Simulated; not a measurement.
# F6CrSb, a composed functional: a self-consistent calculation at fixed positions

Program: an electronic-structure code (development build), plane waves with its own PAW datasets. The cell is a known structure type with other elements put in, then strained and with its atoms displaced. It was generated, and needn't be a real material.

## Input

Lengths are in Å, energies in eV and positions fractional. Keys for the starting density, mixing and convergence are left out.

```yaml
crystal:
  lattice:
    - [4.992902, -0.056552, -0.12728]
    - [-2.545426, 4.443984, 0.105653]
    - [-0.085372, -2.898819, 4.735771]
  atoms:
    - { symbol: F, position: [0.230555, 0.819647, 0.73872] }
    - { symbol: F, position: [0.928196, 0.151925, 0.811277] }
    - { symbol: F, position: [0.620833, 0.566523, 0.812518] }
    - { symbol: F, position: [0.714048, 0.106111, 0.209381] }
    - { symbol: F, position: [0.078826, 0.85834, 0.210294] }
    - { symbol: F, position: [0.36137, 0.423448, 0.228426] }
    - { symbol: Cr, position: [0.988775, 0.996477, 0.004151] }
    - { symbol: Sb, position: [0.512809, 0.98753, 0.490668] }
kpoints:
  mp_grid: { grid: [5, 5, 4], shift: [0.0, 0.0, 0.0] }
magnetization:
  spin_polarized: false
scf:
  occupations: { method: fermi_dirac }
  lower_state_search: "off"
hamiltonian:
  pseudopotentials: { kind: paw }
  xc: { exchange: r2scan, correlation: pbe }
basis:
  ecutwfc: 500
```

## Result

- Free energy: -14739.5014 eV per cell, -1842.4377 eV per atom (its zero depends on the PAW datasets)
- Energy extrapolated to zero smearing: -14739.3636 eV per cell
- Valence electrons: 71
- k-points at the start of the run: 51
- Spin: not polarised

Electrons near each atom are the smooth valence density's integral over a sphere (radii in Å: F 0.96, Cr 1.40, Sb 1.40). The spheres may overlap, only waves up to 11 Å⁻¹ are summed, and the values aren't ionic charges.

| Atom | Electrons |
|---|---|
| F 1 | 6.75 |
| F 2 | 6.87 |
| F 3 | 6.79 |
| F 4 | 6.81 |
| F 5 | 6.84 |
| F 6 | 6.80 |
| Cr 7 | 15.78 |
| Sb 8 | 12.83 |

Long-wave Fourier components of the smooth valence density, as its integral over the cell times exp(-iG·r), in electrons:

| h k l | d, Å | Re | Im |
|---|---|---|---|
| 0 0 1 | 4.759 | 8.54 | -1.41 |
| 1 -1 0 | 4.254 | 3.92 | 3.10 |
| 0 1 -1 | 4.196 | 5.84 | 1.19 |
| 1 0 0 | 4.081 | 2.05 | 0.77 |
| 0 1 0 | 3.785 | 24.2 | 2.20 |
| 1 0 -1 | 3.742 | 22.9 | 1.06 |
| 1 -1 1 | 3.650 | 22.7 | -0.29 |
| 1 -1 -1 | 2.842 | 19.7 | 1.09 |
| 0 1 -2 | 2.751 | 12.0 | 2.74 |
| 1 0 1 | 2.702 | 15.6 | 4.37 |
| 1 -2 1 | 2.559 | 1.47 | -0.40 |
| 1 1 -1 | 2.511 | 0.67 | -2.72 |
| 2 -1 0 | 2.494 | 3.61 | -1.71 |
| 0 1 1 | 2.417 | -2.94 | -3.96 |

This state isn't known to be the ground state.
